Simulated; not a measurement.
# Ni2Cr4O8, PBE +U: a self-consistent calculation at fixed positions

Program: an electronic-structure code (development build), plane waves with its own PAW datasets. The cell matches entry 2009226 of the Crystallography Open Database, at 0.985 times its volume per atom.

## Input

Lengths are in Å, energies in eV and positions fractional. Keys for the starting density, mixing and convergence are left out.

```yaml
crystal:
  lattice:
    - [0.0, 4.13336164, 4.13336164]
    - [4.13336164, 0.0, 4.13336164]
    - [4.13336164, 4.13336164, 0.0]
  atoms:
    - { symbol: Ni, position: [0.375, 0.375, 0.375] }
    - { symbol: Ni, position: [0.625, 0.625, 0.625] }
    - { symbol: Cr, position: [0.0, 0.0, 0.5] }
    - { symbol: Cr, position: [0.0, 0.5, 0.0] }
    - { symbol: Cr, position: [0.0, 0.0, 0.0] }
    - { symbol: Cr, position: [0.5, 0.0, 0.0] }
    - { symbol: O, position: [0.2386, 0.2385, 0.2385] }
    - { symbol: O, position: [0.2156, 0.7615, 0.7614] }
    - { symbol: O, position: [0.2385, 0.2386, 0.7844] }
    - { symbol: O, position: [0.7615, 0.2156, 0.7615] }
    - { symbol: O, position: [0.7844, 0.2385, 0.2385] }
    - { symbol: O, position: [0.7615, 0.7614, 0.7615] }
    - { symbol: O, position: [0.2385, 0.7844, 0.2386] }
    - { symbol: O, position: [0.7614, 0.7615, 0.2156] }
kpoints:
  mp_grid: { grid: [4, 4, 4], shift: [0.0, 0.0, 0.0] }
magnetization:
  spin_polarized: true
scf:
  occupations: { method: cold, width: 0.0559 }
hamiltonian:
  pseudopotentials: { kind: paw }
  xc: pbe
  hubbard:
    projectors: all-electron-ortho-atomic
    sites:
      - { species: Cr, l: d, u_eff: 3.98 }
      - { species: Ni, l: d, u_eff: 3.74 }
basis:
  ecutwfc: 420
```

## Result

- Free energy: -29721.3446 eV per cell, -2122.9532 eV per atom (its zero depends on the PAW datasets)
- Energy extrapolated to zero smearing: -29721.3446 eV per cell
- Valence electrons: 140
- k-points at the start of the run: 36 (the crystal's symmetry wasn't imposed)
- Spin: collinear
- Total spin moment of the cell: about 8.0 μB

Electrons near each atom are the smooth valence density's integral over a sphere (radii in Å: Ni 1.38, Cr 1.40, O 0.95). The spheres may overlap, only waves up to 11 Å⁻¹ are summed, and the values aren't ionic charges. The spin moments are the program's own, from other spheres that don't overlap.

| Atom | Electrons | Spin moment, μB |
|---|---|---|
| Ni 1 | 17.73 | -1.59 |
| Ni 2 | 17.73 | -1.59 |
| Cr 3 | 14.21 | 2.45 |
| Cr 4 | 14.21 | 2.44 |
| Cr 5 | 14.21 | 2.44 |
| Cr 6 | 14.21 | 2.45 |
| O 7 | 5.80 | -0.08 |
| O 8 | 5.80 | -0.07 |
| O 9 | 5.80 | -0.07 |
| O 10 | 5.80 | -0.08 |
| O 11 | 5.80 | -0.07 |
| O 12 | 5.81 | -0.04 |
| O 13 | 5.81 | -0.04 |
| O 14 | 5.80 | -0.07 |

Long-wave Fourier components of the smooth valence density, as its integral over the cell times exp(-iG·r), in electrons:

| h k l | d, Å | Re | Im |
|---|---|---|---|
| 0 0 1 | 4.773 | 5.50 | 0.00 |
| 0 1 0 | 4.773 | 5.55 | -0.01 |
| 1 0 0 | 4.773 | 5.50 | 0.00 |
| 1 1 1 | 4.773 | -5.54 | 0.01 |
| 1 0 1 | 4.133 | 0.03 | 0.01 |
| 0 1 -1 | 2.923 | 27.3 | 0.04 |
| 1 0 -1 | 2.923 | 27.3 | 0.00 |
| 1 1 2 | 2.923 | -27.3 | -0.04 |
| 1 2 1 | 2.923 | -27.2 | -0.08 |
| 1 -1 0 | 2.923 | 27.3 | -0.04 |
| 2 1 1 | 2.923 | -27.3 | -0.04 |
| 0 1 2 | 2.493 | 32.4 | -0.01 |
| 0 2 1 | 2.493 | 32.4 | 0.05 |
| 1 0 2 | 2.493 | 32.4 | 0.00 |

This state isn't known to be the ground state.
